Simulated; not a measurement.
# CH4, PBE0: a self-consistent calculation at fixed positions

Program: an electronic-structure code (development build), plane waves with its own PAW datasets. The system is an isolated atom, molecule or cluster in a periodic box.

## Input

Lengths are in Å, energies in eV and positions fractional. Keys for the starting density, mixing and convergence are left out.

```yaml
crystal:
  lattice:
    - [10.992575, 0.0, 0.0]
    - [0.0, 10.984178, 0.0]
    - [0.0, 0.0, 10.876272]
  atoms:
    - { symbol: C, position: [0.503786965, 0.477552412, 0.462201071] }
    - { symbol: H, position: [0.51636752, 0.575470886, 0.436835625] }
    - { symbol: H, position: [0.484581142, 0.494837118, 0.571259032] }
    - { symbol: H, position: [0.575795185, 0.424529114, 0.440876523] }
    - { symbol: H, position: [0.424204815, 0.450050988, 0.428740968] }
kpoints:
  mp_grid: { grid: [1, 1, 1], shift: [0, 0, 0] }
magnetization:
  spin_polarized: false
scf:
  occupations: { method: gaussian, width: 0.0259 }
hamiltonian:
  pseudopotentials: { kind: paw }
  xc: pbe0
basis:
  ecutwfc: 420
```

## Result

- Free energy: -315.3440 eV per cell, -63.0688 eV per atom (its zero depends on the PAW datasets)
- Valence electrons: 8
- k-points at the start of the run: 1
- Spin: not polarised

Electrons near each atom are the smooth valence density's integral over a sphere (radii in Å: C 1.06, H 0.66). The spheres may overlap, only waves up to 11 Å⁻¹ are summed, and the values aren't ionic charges.

| Atom | Electrons |
|---|---|
| C 1 | 4.64 |
| H 2 | 0.84 |
| H 3 | 0.74 |
| H 4 | 0.98 |
| H 5 | 1.01 |

Long-wave Fourier components of the smooth valence density, as its integral over the cell times exp(-iG·r), in electrons:

| h k l | d, Å | Re | Im |
|---|---|---|---|
| 1 0 0 | 10.993 | -7.50 | 0.10 |
| 0 1 0 | 10.984 | -7.43 | -0.87 |
| 0 0 1 | 10.876 | -7.27 | -1.62 |
| 1 1 0 | 7.770 | 6.99 | 0.71 |
| 1 -1 0 | 7.770 | 6.95 | -0.84 |
| 1 0 1 | 7.731 | 6.89 | 1.38 |
| 1 0 -1 | 7.731 | 6.77 | -1.60 |
| 0 1 1 | 7.729 | 6.55 | 2.27 |
| 0 1 -1 | 7.729 | 6.96 | -0.66 |
| 1 1 1 | 6.322 | -6.25 | -1.99 |
| 1 1 -1 | 6.322 | -6.50 | 0.71 |
| 1 -1 1 | 6.322 | -6.55 | -0.56 |
| 1 -1 -1 | 6.322 | -6.10 | 2.14 |
| 2 0 0 | 5.496 | 6.19 | -0.18 |

This state isn't known to be the ground state.
